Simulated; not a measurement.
# O4CaGeLi2, B3LYP: a self-consistent calculation at fixed positions

Program: an electronic-structure code (development build), plane waves with its own PAW datasets. The cell is strained, with displaced atoms. It was generated, and needn't be a real material.

## Input

Lengths are in Å, energies in eV and positions fractional. Keys for the starting density, mixing and convergence are left out.

```yaml
crystal:
  lattice:
    - [-2.626262, 2.636523, 3.374243]
    - [2.61814, -2.604599, 3.343025]
    - [2.648855, 2.627192, -3.349357]
  atoms:
    - { symbol: O, position: [0.344284, 0.329402, 0.406497] }
    - { symbol: O, position: [0.669535, 0.061331, 0.998098] }
    - { symbol: O, position: [0.89848, 0.940322, 0.610748] }
    - { symbol: O, position: [0.016328, 0.63909, 0.98321] }
    - { symbol: Ca, position: [0.543392, 0.51926, 0.998504] }
    - { symbol: Ge, position: [0.00308, 0.042145, 0.005351] }
    - { symbol: Li, position: [0.71243, 0.219202, 0.424287] }
    - { symbol: Li, position: [0.241094, 0.740377, 0.484839] }
kpoints:
  mp_grid: { grid: [3, 3, 3], shift: [0, 0, 0] }
magnetization:
  spin_polarized: false
scf:
  occupations: { method: fermi_dirac }
hamiltonian:
  pseudopotentials: { kind: paw }
  xc: b3lyp
basis:
  ecutwfc: 420
```

## Result

The hybrid ran on the mesh above. Its free energy and density were then corrected to a 4×4×5 mesh, by adding the change that a BLYP run showed between the two meshes.

- Free energy: -8823.1026 eV per cell, -1102.8878 eV per atom (its zero depends on the PAW datasets)
- Valence electrons: 54
- k-points at the start of the run: 14
- Spin: not polarised

Electrons near each atom are the smooth valence density's integral over a sphere (radii in Å: O 0.95, Ca 1.40, Ge 1.40, Li 1.40). The spheres may overlap, only waves up to 11 Å⁻¹ are summed, and the values aren't ionic charges.

| Atom | Electrons |
|---|---|
| O 1 | 5.84 |
| O 2 | 5.89 |
| O 3 | 5.92 |
| O 4 | 5.69 |
| Ca 5 | 8.45 |
| Ge 6 | 15.66 |
| Li 7 | 3.68 |
| Li 8 | 3.12 |

Long-wave Fourier components of the smooth valence density, as the integral over the cell of the density times exp(-iG·r), in electrons:

| h k l | d, Å | Re | Im |
|---|---|---|---|
| 1 0 0 | 4.162 | 7.91 | 4.56 |
| 1 0 -1 | 4.150 | 10.3 | 2.59 |
| 0 1 0 | 4.140 | 7.85 | -2.59 |
| 0 1 -1 | 4.124 | 8.33 | -1.45 |
| 0 0 1 | 3.739 | 15.2 | -0.39 |
| 1 -1 0 | 3.707 | 14.8 | 1.95 |
| 1 1 -1 | 3.358 | 8.63 | -5.30 |
| 1 -1 -1 | 2.633 | 4.57 | 0.00 |
| 1 -1 1 | 2.632 | 3.36 | 1.34 |
| 1 1 0 | 2.505 | 13.5 | 11.0 |
| 2 0 -1 | 2.499 | 18.4 | -14.8 |
| 1 1 -2 | 2.492 | 13.6 | 8.68 |
| 0 2 -1 | 2.479 | 16.7 | -19.9 |
| 1 0 1 | 2.234 | 2.88 | 7.94 |

This state isn't known to be the ground state.
